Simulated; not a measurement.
# Pb4Pt4, PBE: a self-consistent calculation at fixed positions

Program: an electronic-structure code (development build), plane waves with its own PAW datasets. The cell is strained, with displaced atoms. It was generated, and needn't be a real material.

## Input

Lengths are in Å, energies in eV and positions fractional. Keys for the starting density, mixing and convergence are left out.

```yaml
crystal:
  lattice:
    - [6.225943, 3.591584, -0.015531]
    - [-2.112759, 3.656441, -0.025556]
    - [0.006436, -0.034175, 5.423429]
  atoms:
    - { symbol: Pb, position: [0.999193, 0.007574, 0.996113] }
    - { symbol: Pb, position: [0.489695, 0.508241, 0.008945] }
    - { symbol: Pb, position: [0.995002, 0.000696, 0.504463] }
    - { symbol: Pb, position: [0.501724, 0.499156, 0.503923] }
    - { symbol: Pt, position: [0.161575, 0.494321, 0.251869] }
    - { symbol: Pt, position: [0.664172, 0.990909, 0.250526] }
    - { symbol: Pt, position: [0.335756, 0.001086, 0.748214] }
    - { symbol: Pt, position: [0.822709, 0.498755, 0.757511] }
kpoints:
  mp_grid: { grid: [3, 4, 4], shift: [0.5, 0.5, 0.0] }
magnetization:
  spin_polarized: false
scf:
  occupations: { method: fermi_dirac }
  lower_state_search: "off"
hamiltonian:
  pseudopotentials: { kind: paw }
  xc: pbe
basis:
  ecutwfc: 420
```

## Result

- Free energy: -97713.0414 eV per cell, -12214.1302 eV per atom (its zero depends on the PAW datasets)
- Energy extrapolated to zero smearing: -97712.9547 eV per cell
- Valence electrons: 128
- k-points at the start of the run: 24
- Spin: not polarised

Electrons near each atom are the smooth valence density's integral over a sphere (radii in Å: Pb 1.40, Pt 1.40). The spheres may overlap, only waves up to 11 Å⁻¹ are summed, and the values aren't ionic charges.

| Atom | Electrons |
|---|---|
| Pb 1 | 12.34 |
| Pb 2 | 12.37 |
| Pb 3 | 12.34 |
| Pb 4 | 12.37 |
| Pt 5 | 17.06 |
| Pt 6 | 17.06 |
| Pt 7 | 17.07 |
| Pt 8 | 17.07 |

Long-wave Fourier components of the smooth valence density, as its integral over the cell times exp(-iG·r), in electrons:

| h k l | d, Å | Re | Im |
|---|---|---|---|
| 1 0 0 | 7.188 | -0.93 | 0.57 |
| 0 0 1 | 5.423 | 0.30 | 0.22 |
| 1 0 -1 | 4.338 | 0.81 | 0.17 |
| 1 0 1 | 4.320 | -0.12 | -0.57 |
| 0 1 0 | 4.223 | -0.01 | 0.04 |
| 1 -1 0 | 3.642 | 11.1 | 1.65 |
| 1 1 0 | 3.640 | 9.18 | -1.32 |
| 2 0 0 | 3.594 | 9.84 | 0.26 |
| 0 1 -1 | 3.352 | -1.05 | -0.61 |
| 0 1 1 | 3.312 | -0.11 | 0.83 |
| 1 1 -1 | 3.040 | -37.7 | -2.90 |
| 1 -1 1 | 3.035 | 38.5 | 0.83 |
| 1 -1 -1 | 3.012 | -38.5 | 0.42 |
| 1 1 1 | 3.005 | 37.1 | 1.12 |

This state isn't known to be the ground state.
